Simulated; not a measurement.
# Cs4Y4Cd4Se12, BLYP: a self-consistent calculation at fixed positions

Program: an electronic-structure code (development build), plane waves with its own PAW datasets. The cell is strained, with displaced atoms. It was generated, and needn't be a real material.

## Input

Lengths are in Å, energies in eV and positions fractional. Keys for the starting density, mixing and convergence are left out.

```yaml
crystal:
  lattice:
    - [8.910149, -0.078277, 0.086061]
    - [2.300572, -7.968398, -0.046731]
    - [4.342753, -0.134603, -11.303535]
  atoms:
    - { symbol: Cs, position: [0.491073, 0.510139, 0.743952] }
    - { symbol: Cs, position: [0.011118, 0.512687, 0.750896] }
    - { symbol: Cs, position: [0.003514, 0.486824, 0.251263] }
    - { symbol: Cs, position: [0.496829, 0.485588, 0.25229] }
    - { symbol: "Y", position: [0.00238, 0.011322, 0.993304] }
    - { symbol: "Y", position: [0.487014, 0.003394, 0.004305] }
    - { symbol: "Y", position: [0.261978, 0.993479, 0.495752] }
    - { symbol: "Y", position: [0.746743, 2.5e-05, 0.508778] }
    - { symbol: Cd, position: [0.338714, 0.087995, 0.755035] }
    - { symbol: Cd, position: [0.83817, 0.087485, 0.753271] }
    - { symbol: Cd, position: [0.146873, 0.926942, 0.239516] }
    - { symbol: Cd, position: [0.649998, 0.915689, 0.247157] }
    - { symbol: Se, position: [0.216084, 0.238981, 0.955485] }
    - { symbol: Se, position: [0.722183, 0.245671, 0.948475] }
    - { symbol: Se, position: [0.076558, 0.74917, 0.457206] }
    - { symbol: Se, position: [0.580354, 0.758993, 0.463793] }
    - { symbol: Se, position: [0.287367, 0.768994, 0.040433] }
    - { symbol: Se, position: [0.779223, 0.751015, 0.045561] }
    - { symbol: Se, position: [0.400311, 0.237401, 0.545819] }
    - { symbol: Se, position: [0.927083, 0.246933, 0.536756] }
    - { symbol: Se, position: [0.161232, 0.872761, 0.745933] }
    - { symbol: Se, position: [0.64899, 0.880841, 0.751839] }
    - { symbol: Se, position: [0.357012, 0.12802, 0.247502] }
    - { symbol: Se, position: [0.844545, 0.105632, 0.253588] }
kpoints:
  mp_grid: { grid: [3, 3, 2], shift: [0.0, 0.0, 0.5] }
magnetization:
  spin_polarized: false
scf:
  occupations: { method: fermi_dirac }
  lower_state_search: "off"
hamiltonian:
  pseudopotentials: { kind: paw }
  xc: blyp
basis:
  ecutwfc: 420
```

## Result

- Free energy: -137078.5066 eV per cell, -5711.6044 eV per atom (its zero depends on the PAW datasets)
- Energy extrapolated to zero smearing: -137078.5066 eV per cell
- Valence electrons: 352
- k-points at the start of the run: 9
- Spin: not polarised

Electrons near each atom are the smooth valence density's integral over a sphere (radii in Å: Cs 1.40, Y 1.40, Cd 1.40, Se 1.40). The spheres may overlap, only waves up to 11 Å⁻¹ are summed, and the values aren't ionic charges.

| Atom | Electrons |
|---|---|
| Cs 1 | 6.68 |
| Cs 2 | 6.69 |
| Cs 3 | 6.68 |
| Cs 4 | 6.67 |
| Y 5 | 8.70 |
| Y 6 | 8.72 |
| Y 7 | 8.71 |
| Y 8 | 8.69 |
| Cd 9 | 18.78 |
| Cd 10 | 18.74 |
| Cd 11 | 18.74 |
| Cd 12 | 18.77 |
| Se 13 | 15.10 |
| Se 14 | 15.06 |
| Se 15 | 14.98 |
| Se 16 | 15.05 |
| Se 17 | 15.07 |
| Se 18 | 15.01 |
| Se 19 | 15.06 |
| Se 20 | 14.99 |
| Se 21 | 15.06 |
| Se 22 | 15.06 |
| Se 23 | 15.07 |
| Se 24 | 15.10 |

Long-wave Fourier components of the smooth valence density, as its integral over the cell times exp(-iG·r), in electrons:

| h k l | d, Å | Re | Im |
|---|---|---|---|
| 0 0 1 | 11.344 | 1.26 | 1.75 |
| 1 0 0 | 8.053 | -1.22 | -3.39 |
| 0 1 0 | 7.947 | 122 | -1.60 |
| 1 0 1 | 7.929 | 1.42 | -0.65 |
| 1 1 0 | 6.592 | -5.89 | -2.70 |
| 1 1 1 | 6.577 | 4.33 | -1.91 |
| 0 1 1 | 6.562 | 28.5 | -2.17 |
| 0 1 -1 | 6.457 | -21.8 | 0.20 |
| 1 0 -1 | 5.728 | -2.59 | 0.34 |
| 0 0 2 | 5.672 | -20.5 | -0.72 |
| 1 0 2 | 5.596 | -0.92 | 0.40 |
| 1 1 -1 | 5.100 | 1.28 | -5.09 |
| 1 1 2 | 5.079 | -4.05 | -6.34 |
| 1 -1 0 | 5.032 | 0.27 | 1.16 |

This state isn't known to be the ground state.
